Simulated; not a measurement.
# COH2, r2SCAN: a self-consistent calculation at fixed positions

Program: an electronic-structure code (development build), plane waves with its own PAW datasets. The system is an isolated atom, molecule or cluster in a periodic box.

## Input

Lengths are in Å, energies in eV and positions fractional. Keys for the starting density, mixing and convergence are left out.

```yaml
crystal:
  lattice:
    - [9.283149, 0.0, 0.0]
    - [0.0, 8.95081, 0.0]
    - [0.0, 0.0, 9.006915]
  atoms:
    - { symbol: C, position: [0.515855976, 0.525277708, 0.511293679] }
    - { symbol: O, position: [0.589993455, 0.574770135, 0.422581084] }
    - { symbol: H, position: [0.410006545, 0.563157451, 0.521117677] }
    - { symbol: H, position: [0.540513622, 0.425229865, 0.577418916] }
kpoints:
  mp_grid: { grid: [1, 1, 1], shift: [0.0, 0.0, 0.0] }
magnetization:
  spin_polarized: false
scf:
  occupations: { method: gaussian, width: 0.0341 }
  lower_state_search: "off"
hamiltonian:
  pseudopotentials: { kind: paw }
  xc: r2scan
basis:
  ecutwfc: 500
```

## Result

- Free energy: -850.3919 eV per cell, -212.5980 eV per atom (its zero depends on the PAW datasets)
- Energy extrapolated to zero smearing: -850.3919 eV per cell
- Valence electrons: 12
- k-points at the start of the run: 1
- Spin: not polarised

Electrons near each atom are the smooth valence density's integral over a sphere (radii in Å: C 1.06, O 0.95, H 0.66). The spheres may overlap, only waves up to 11 Å⁻¹ are summed, and the values aren't ionic charges.

| Atom | Electrons |
|---|---|
| C 1 | 5.45 |
| O 2 | 6.07 |
| H 3 | 0.96 |
| H 4 | 0.88 |

Long-wave Fourier components of the smooth valence density, as its integral over the cell times exp(-iG·r), in electrons:

| h k l | d, Å | Re | Im |
|---|---|---|---|
| 1 0 0 | 9.283 | -10.3 | 3.35 |
| 0 0 1 | 9.007 | -10.6 | -2.04 |
| 0 1 0 | 8.951 | -10.6 | 3.24 |
| 1 0 1 | 6.464 | 10.6 | -1.26 |
| 1 0 -1 | 6.464 | 7.71 | -4.38 |
| 1 1 0 | 6.444 | 7.91 | -5.53 |
| 1 -1 0 | 6.444 | 10.3 | -0.22 |
| 0 1 1 | 6.349 | 10.7 | -1.12 |
| 0 1 -1 | 6.349 | 7.98 | -4.53 |
| 1 1 1 | 5.240 | -9.44 | 4.16 |
| 1 1 -1 | 5.240 | -4.75 | 5.34 |
| 1 -1 1 | 5.240 | -9.16 | -1.91 |
| 1 -1 -1 | 5.240 | -8.98 | 2.11 |
| 2 0 0 | 4.642 | 6.28 | -5.12 |

This state isn't known to be the ground state.
